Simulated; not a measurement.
# O6Cr2, r2SCAN +U: a self-consistent calculation at fixed positions

Program: an electronic-structure code (development build), plane waves with its own PAW datasets. The cell is strained, with displaced atoms. It was generated, and needn't be a real material.

## Input

Lengths are in Å, energies in eV and positions fractional. Keys for the starting density, mixing and convergence are left out.

```yaml
crystal:
  lattice:
    - [2.42755489, 4.41042153, 0.02872217]
    - [2.35622465, -4.37050094, 0.04147922]
    - [-0.08418597, 0.00856185, -5.75696372]
  atoms:
    - { symbol: O, position: [0.14850505, 0.46351253, 0.76620879], spin: 0.0 }
    - { symbol: O, position: [0.47137145, 0.13057481, 0.25925214], spin: 0.0 }
    - { symbol: Cr, position: [0.89537776, 0.09079094, 0.73811983], spin: 3.0 }
    - { symbol: Cr, position: [0.08669077, 0.8836118, 0.24232841], spin: 3.0 }
    - { symbol: O, position: [0.9019973, 0.88356231, 0.99072102], spin: 0.0 }
    - { symbol: O, position: [0.89197372, 0.89025915, 0.50676061], spin: 0.0 }
    - { symbol: O, position: [0.65186431, 0.208462, 0.74222632], spin: 0.0 }
    - { symbol: O, position: [0.2018336, 0.65429662, 0.26103486], spin: 0.0 }
kpoints:
  mp_grid: { grid: [4, 4, 3], shift: [0.0, 0.0, 0.0] }
magnetization:
  spin_polarized: true
scf:
  occupations: { method: tetrahedron }
hamiltonian:
  pseudopotentials: { kind: paw }
  xc: r2scan
  hubbard:
    projectors: all-electron-ortho-atomic
    sites: [{ species: Cr, l: d, u_eff: 2.27 }]
basis:
  ecutwfc: 500
```

## Result

- Free energy: -10165.1498 eV per cell, -1270.6437 eV per atom (its zero depends on the PAW datasets)
- Valence electrons: 64
- k-points at the start of the run: 26
- Spin: collinear
- Total spin moment of the cell: about 0.0 μB

Electrons near each atom are the smooth valence density's integral over a sphere (radii in Å: O 0.95, Cr 1.40). The spheres may overlap, only waves up to 11 Å⁻¹ are summed, and the values aren't ionic charges. The spin moments are the program's own, from other spheres that don't overlap.

| Atom | Electrons | Spin moment, μB |
|---|---|---|
| O 1 | 5.67 | 0.01 |
| O 2 | 5.60 | 0.14 |
| Cr 3 | 16.57 | -0.03 |
| Cr 4 | 16.38 | -0.17 |
| O 5 | 5.77 | 0.01 |
| O 6 | 5.81 | 0.00 |
| O 7 | 5.62 | 0.01 |
| O 8 | 5.74 | 0.05 |

Long-wave Fourier components of the smooth valence density, as the integral over the cell of the density times exp(-iG·r), in electrons:

| h k l | d, Å | Re | Im |
|---|---|---|---|
| 0 0 1 | 5.755 | -0.72 | 0.59 |
| 1 -1 0 | 4.390 | 2.53 | -0.75 |
| 1 0 0 | 4.229 | 22.6 | 1.48 |
| 0 1 0 | 4.170 | 21.8 | 2.40 |
| 1 -1 1 | 3.496 | -23.8 | 0.67 |
| 1 -1 -1 | 3.485 | 24.4 | -2.69 |
| 1 0 -1 | 3.448 | 17.5 | -4.28 |
| 0 1 -1 | 3.421 | -18.6 | 3.54 |
| 1 0 1 | 3.369 | -16.1 | 1.96 |
| 0 1 1 | 3.334 | 16.5 | -1.73 |
| 0 0 2 | 2.877 | -25.9 | -0.54 |
| 2 -1 0 | 2.515 | 8.34 | 12.6 |
| 1 -2 0 | 2.478 | 5.07 | -13.6 |
| 1 -1 2 | 2.410 | 13.0 | -1.52 |

This state isn't known to be the ground state.
